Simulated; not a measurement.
# Ba3Cr2S8, a composed functional: a self-consistent calculation at fixed positions

Program: an electronic-structure code (development build), plane waves with its own PAW datasets. The cell is a known structure type with other elements put in, at an estimated volume. It was generated, and needn't be a real material.

## Input

Lengths are in Å, energies in eV and positions fractional. Keys for the starting density, mixing and convergence are left out.

```yaml
crystal:
  lattice:
    - [6.554705, 0.0, 0.0]
    - [-3.277352, 5.676543, 0.0]
    - [-3.277352, 1.892177, 8.117188]
  atoms:
    - { symbol: Ba, position: [0.0, 0.0, 0.0] }
    - { symbol: Ba, position: [0.2053, 0.7947, 0.6159] }
    - { symbol: Ba, position: [0.7947, 0.2053, 0.3841] }
    - { symbol: Cr, position: [0.408, 0.592, 0.224] }
    - { symbol: Cr, position: [0.592, 0.408, 0.776] }
    - { symbol: S, position: [0.327, 0.673, 0.981] }
    - { symbol: S, position: [0.673, 0.327, 0.019] }
    - { symbol: S, position: [0.738, 0.262, 0.694] }
    - { symbol: S, position: [0.738, 0.782, 0.694] }
    - { symbol: S, position: [0.218, 0.262, 0.694] }
    - { symbol: S, position: [0.262, 0.738, 0.306] }
    - { symbol: S, position: [0.782, 0.738, 0.306] }
    - { symbol: S, position: [0.262, 0.218, 0.306] }
kpoints:
  mp_grid: { grid: [3, 3, 3], shift: [0.0, 0.0, 0.5] }
magnetization:
  spin_polarized: false
scf:
  occupations: { method: cold, width: 0.0607 }
  lower_state_search: "off"
hamiltonian:
  pseudopotentials: { kind: paw }
  xc: { exchange: r2scan, correlation: pbe }
basis:
  ecutwfc: 500
```

## Result

- Free energy: -31920.7962 eV per cell, -2455.4459 eV per atom (its zero depends on the PAW datasets)
- Energy extrapolated to zero smearing: -31920.7928 eV per cell
- Valence electrons: 106
- k-points at the start of the run: 6
- Spin: not polarised

Electrons near each atom are the smooth valence density's integral over a sphere (radii in Å: Ba 1.40, Cr 1.40, S 1.32). The spheres may overlap, only waves up to 11 Å⁻¹ are summed, and the values aren't ionic charges.

| Atom | Electrons |
|---|---|
| Ba 1 | 7.36 |
| Ba 2 | 7.37 |
| Ba 3 | 7.37 |
| Cr 4 | 14.56 |
| Cr 5 | 14.56 |
| S 6 | 5.56 |
| S 7 | 5.56 |
| S 8 | 5.51 |
| S 9 | 5.51 |
| S 10 | 5.51 |
| S 11 | 5.51 |
| S 12 | 5.51 |
| S 13 | 5.51 |

Long-wave Fourier components of the smooth valence density, as its integral over the cell times exp(-iG·r), in electrons:

| h k l | d, Å | Re | Im |
|---|---|---|---|
| 0 0 1 | 8.117 | -0.30 | 0.00 |
| 0 1 0 | 5.528 | -13.7 | 0.00 |
| 1 -1 -1 | 5.528 | -13.7 | 0.00 |
| 1 0 0 | 5.528 | -13.7 | 0.00 |
| 0 1 1 | 5.145 | 8.53 | 0.00 |
| 1 -1 0 | 5.145 | 8.53 | 0.00 |
| 1 0 -1 | 5.145 | 8.53 | 0.00 |
| 0 1 -1 | 4.152 | -15.4 | 0.00 |
| 1 0 1 | 4.152 | -15.4 | 0.00 |
| 1 -1 -2 | 4.152 | -15.4 | 0.00 |
| 0 0 2 | 4.059 | -24.5 | 0.00 |
| 0 1 2 | 3.696 | 24.6 | 0.00 |
| 1 0 -2 | 3.696 | 24.6 | 0.00 |
| 1 -1 1 | 3.696 | 24.6 | 0.00 |

This state isn't known to be the ground state.
